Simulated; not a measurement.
# Cd6Pr2, PBE +U: a self-consistent calculation at fixed positions

Program: an electronic-structure code (development build), plane waves with its own PAW datasets. The cell is a known structure type with other elements put in, at an estimated volume. It was generated, and needn't be a real material.

## Input

Lengths are in Å, energies in eV and positions fractional. Keys for the starting density, mixing and convergence are left out.

```yaml
crystal:
  lattice:
    - [6.63930522, 0.0, 0.0]
    - [-3.31965211, 5.74981013, 0.0]
    - [0.0, 0.0, 4.84602035]
  symmetry: { detect: false, time_reversal: true }
  atoms:
    - { symbol: Cd, position: [0.833, 0.666, 0.25] }
    - { symbol: Cd, position: [0.167, 0.833, 0.75] }
    - { symbol: Cd, position: [0.334, 0.167, 0.25] }
    - { symbol: Cd, position: [0.167, 0.334, 0.75] }
    - { symbol: Cd, position: [0.833, 0.167, 0.25] }
    - { symbol: Cd, position: [0.666, 0.833, 0.75] }
    - { symbol: Pr, position: [0.3333, 0.6667, 0.25], spin: 2.0 }
    - { symbol: Pr, position: [0.6666, 0.3333, 0.75], spin: 2.0 }
kpoints:
  mp_grid: { grid: [3, 3, 4], shift: [0.0, 0.0, 0.5] }
magnetization:
  spin_polarized: true
scf:
  occupations: { method: fermi_dirac }
  lower_state_search: standard
hamiltonian:
  pseudopotentials: { kind: paw }
  xc: pbe
  hubbard:
    projectors: all-electron-ortho-atomic
    sites: [{ species: Pr, l: f, u_eff: 2.47 }]
basis:
  ecutwfc: 420
```

## Result

- Free energy: -63396.7501 eV per cell, -7924.5938 eV per atom (its zero depends on the PAW datasets)
- Energy extrapolated to zero smearing: -63396.6871 eV per cell
- Valence electrons: 146
- k-points at the start of the run: 18
- Spin: collinear
- Total spin moment of the cell: about 0.0 μB

Electrons near each atom are the smooth valence density's integral over a sphere (radii in Å: Cd 1.40, Pr 1.40). The spheres may overlap, only waves up to 11 Å⁻¹ are summed, and the values aren't ionic charges. The spin moments are the program's own, from other spheres that don't overlap.

| Atom | Electrons | Spin moment, μB |
|---|---|---|
| Cd 1 | 18.82 | 0.00 |
| Cd 2 | 18.83 | 0.00 |
| Cd 3 | 18.82 | 0.00 |
| Cd 4 | 18.83 | 0.00 |
| Cd 5 | 18.82 | 0.00 |
| Cd 6 | 18.82 | 0.00 |
| Pr 7 | 10.48 | 2.07 |
| Pr 8 | 10.48 | -2.07 |

Long-wave Fourier components of the smooth valence density, as the integral over the cell of the density times exp(-iG·r), in electrons:

| h k l | d, Å | Re | Im |
|---|---|---|---|
| 0 1 0 | 5.750 | 7.41 | 0.00 |
| 1 0 0 | 5.750 | 7.41 | 0.00 |
| 1 -1 0 | 5.750 | 7.40 | 0.00 |
| 0 1 1 | 3.705 | -14.0 | 0.00 |
| 0 1 -1 | 3.705 | 14.0 | 0.00 |
| 1 0 1 | 3.705 | 14.0 | 0.00 |
| 1 0 -1 | 3.705 | -14.0 | 0.00 |
| 1 -1 1 | 3.705 | -14.0 | 0.00 |
| 1 -1 -1 | 3.705 | 14.0 | 0.00 |
| 1 1 0 | 3.320 | -16.1 | 0.00 |
| 1 -2 0 | 3.320 | -16.0 | 0.00 |
| 2 -1 0 | 3.320 | -16.1 | 0.01 |
| 0 2 0 | 2.875 | -44.3 | 0.00 |
| 2 0 0 | 2.875 | -44.3 | 0.00 |

This state isn't known to be the ground state. An open f shell has many self-consistent states, and a run often ends in a higher one.
